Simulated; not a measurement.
# Nb2Li2P2, PBE: a self-consistent calculation at fixed positions

Program: an electronic-structure code (development build), plane waves with its own PAW datasets. The cell is a known structure type with other elements put in, at an estimated volume. It was generated, and needn't be a real material.

## Input

Lengths are in Å, energies in eV and positions fractional. Keys for the starting density, mixing and convergence are left out.

```yaml
crystal:
  lattice:
    - [3.881054, 0.0, 0.0]
    - [0.0, 3.881054, 0.0]
    - [0.0, 0.0, 6.472358]
  atoms:
    - { symbol: Nb, position: [0.0, 0.0, 0.0] }
    - { symbol: Nb, position: [0.5, 0.5, 0.0] }
    - { symbol: Li, position: [0.5, 0.0, 0.659] }
    - { symbol: Li, position: [0.0, 0.5, 0.341] }
    - { symbol: P, position: [0.5, 0.0, 0.219] }
    - { symbol: P, position: [0.0, 0.5, 0.781] }
kpoints:
  mp_grid: { grid: [5, 5, 3], shift: [0.0, 0.0, 0.5] }
magnetization:
  spin_polarized: false
scf:
  occupations: { method: methfessel_paxton, width: 0.0307 }
  lower_state_search: "off"
hamiltonian:
  pseudopotentials: { kind: paw }
  xc: pbe
basis:
  ecutwfc: 420
```

## Result

- Free energy: -11027.8658 eV per cell, -1837.9776 eV per atom (its zero depends on the PAW datasets)
- Energy extrapolated to zero smearing: -11027.8658 eV per cell
- Valence electrons: 42
- k-points at the start of the run: 12
- Spin: not polarised

Electrons near each atom are the smooth valence density's integral over a sphere (radii in Å: Nb 1.40, Li 1.40, P 1.39). The spheres may overlap, only waves up to 11 Å⁻¹ are summed, and the values aren't ionic charges.

| Atom | Electrons |
|---|---|
| Nb 1 | 11.98 |
| Nb 2 | 11.98 |
| Li 3 | 2.70 |
| Li 4 | 2.70 |
| P 5 | 5.11 |
| P 6 | 5.11 |

Long-wave Fourier components of the smooth valence density, as its integral over the cell times exp(-iG·r), in electrons:

| h k l | d, Å | Re | Im |
|---|---|---|---|
| 0 0 1 | 6.472 | 21.1 | 0.00 |
| 0 1 1 | 3.329 | 0.00 | -1.07 |
| 0 1 -1 | 3.329 | 0.00 | 1.07 |
| 1 0 1 | 3.329 | 0.00 | 1.07 |
| 1 0 -1 | 3.329 | 0.00 | -1.07 |
| 0 0 2 | 3.236 | 9.31 | 0.00 |
| 1 1 0 | 2.744 | 5.75 | 0.00 |
| 1 -1 0 | 2.744 | 5.75 | 0.00 |
| 1 1 1 | 2.527 | 12.3 | 0.00 |
| 1 1 -1 | 2.527 | 12.3 | 0.00 |
| 1 -1 1 | 2.527 | 12.3 | 0.00 |
| 1 -1 -1 | 2.527 | 12.3 | 0.00 |
| 0 1 2 | 2.486 | 0.00 | -3.88 |
| 0 1 -2 | 2.486 | 0.00 | 3.88 |

This state isn't known to be the ground state.
